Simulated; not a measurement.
# CsAlS2O8, LDA with spin-orbit coupling: a self-consistent calculation at fixed positions

Program: an electronic-structure code (development build), plane waves with its own PAW datasets. The cell is a known structure type with other elements put in, at an estimated volume. It was generated, and needn't be a real material.

## Input

Lengths are in Å, energies in eV and positions fractional. Keys for the starting density, mixing and convergence are left out.

```yaml
crystal:
  lattice:
    - [4.86308, 0.0, 0.0]
    - [-2.43154, 4.211556, 0.0]
    - [0.0, 0.0, 8.225695]
  atoms:
    - { symbol: Cs, position: [0.0, 0.0, 0.0] }
    - { symbol: Al, position: [0.0, 0.0, 0.5] }
    - { symbol: S, position: [0.3333, 0.6667, 0.222] }
    - { symbol: S, position: [0.6667, 0.3333, 0.778] }
    - { symbol: O, position: [0.3333, 0.6667, 0.016] }
    - { symbol: O, position: [0.6667, 0.3333, 0.984] }
    - { symbol: O, position: [0.328, 0.344, 0.317] }
    - { symbol: O, position: [0.656, 0.984, 0.317] }
    - { symbol: O, position: [0.016, 0.672, 0.317] }
    - { symbol: O, position: [0.344, 0.328, 0.683] }
    - { symbol: O, position: [0.984, 0.656, 0.683] }
    - { symbol: O, position: [0.672, 0.016, 0.683] }
kpoints:
  mp_grid: { grid: [4, 4, 3], shift: [0.0, 0.0, 0.5] }
magnetization:
  noncollinear: true
  spin_orbit: true
scf:
  occupations: { method: fermi_dirac }
hamiltonian:
  pseudopotentials: { kind: paw_fr }
  xc: lda
basis:
  ecutwfc: 420
```

## Result

- Free energy: -12193.5495 eV per cell, -1016.1291 eV per atom (its zero depends on the PAW datasets)
- Energy extrapolated to zero smearing: -12193.5488 eV per cell
- Valence electrons: 72
- k-points at the start of the run: 17
- Spin: spinor wavefunctions, with every site's spin moment under 0.01 μB

Electrons near each atom are the smooth valence density's integral over a sphere (radii in Å: Cs 1.40, Al 1.40, S 1.32, O 0.95). The spheres may overlap, only waves up to 11 Å⁻¹ are summed, and the values aren't ionic charges.

| Atom | Electrons |
|---|---|
| Cs 1 | 6.81 |
| Al 2 | 1.64 |
| S 3 | 6.49 |
| S 4 | 6.49 |
| O 5 | 5.54 |
| O 6 | 5.54 |
| O 7 | 5.55 |
| O 8 | 5.55 |
| O 9 | 5.55 |
| O 10 | 5.55 |
| O 11 | 5.55 |
| O 12 | 5.55 |

Long-wave Fourier components of the smooth valence density, as its integral over the cell times exp(-iG·r), in electrons:

| h k l | d, Å | Re | Im |
|---|---|---|---|
| 0 0 1 | 8.226 | 4.54 | 0.00 |
| 0 1 0 | 4.212 | -2.96 | 0.00 |
| 1 0 0 | 4.212 | -2.96 | 0.00 |
| 1 -1 0 | 4.212 | -2.97 | 0.00 |
| 0 0 2 | 4.113 | -11.1 | 0.00 |
| 0 1 1 | 3.749 | 5.82 | 0.00 |
| 0 1 -1 | 3.749 | -8.94 | 0.00 |
| 1 0 1 | 3.749 | -8.94 | 0.00 |
| 1 0 -1 | 3.749 | 5.82 | 0.00 |
| 1 -1 1 | 3.749 | 5.81 | 0.00 |
| 1 -1 -1 | 3.749 | -8.94 | 0.00 |
| 0 1 2 | 2.942 | 2.80 | 0.00 |
| 0 1 -2 | 2.942 | -0.81 | 0.00 |
| 1 0 2 | 2.942 | -0.81 | 0.00 |

This state isn't known to be the ground state.
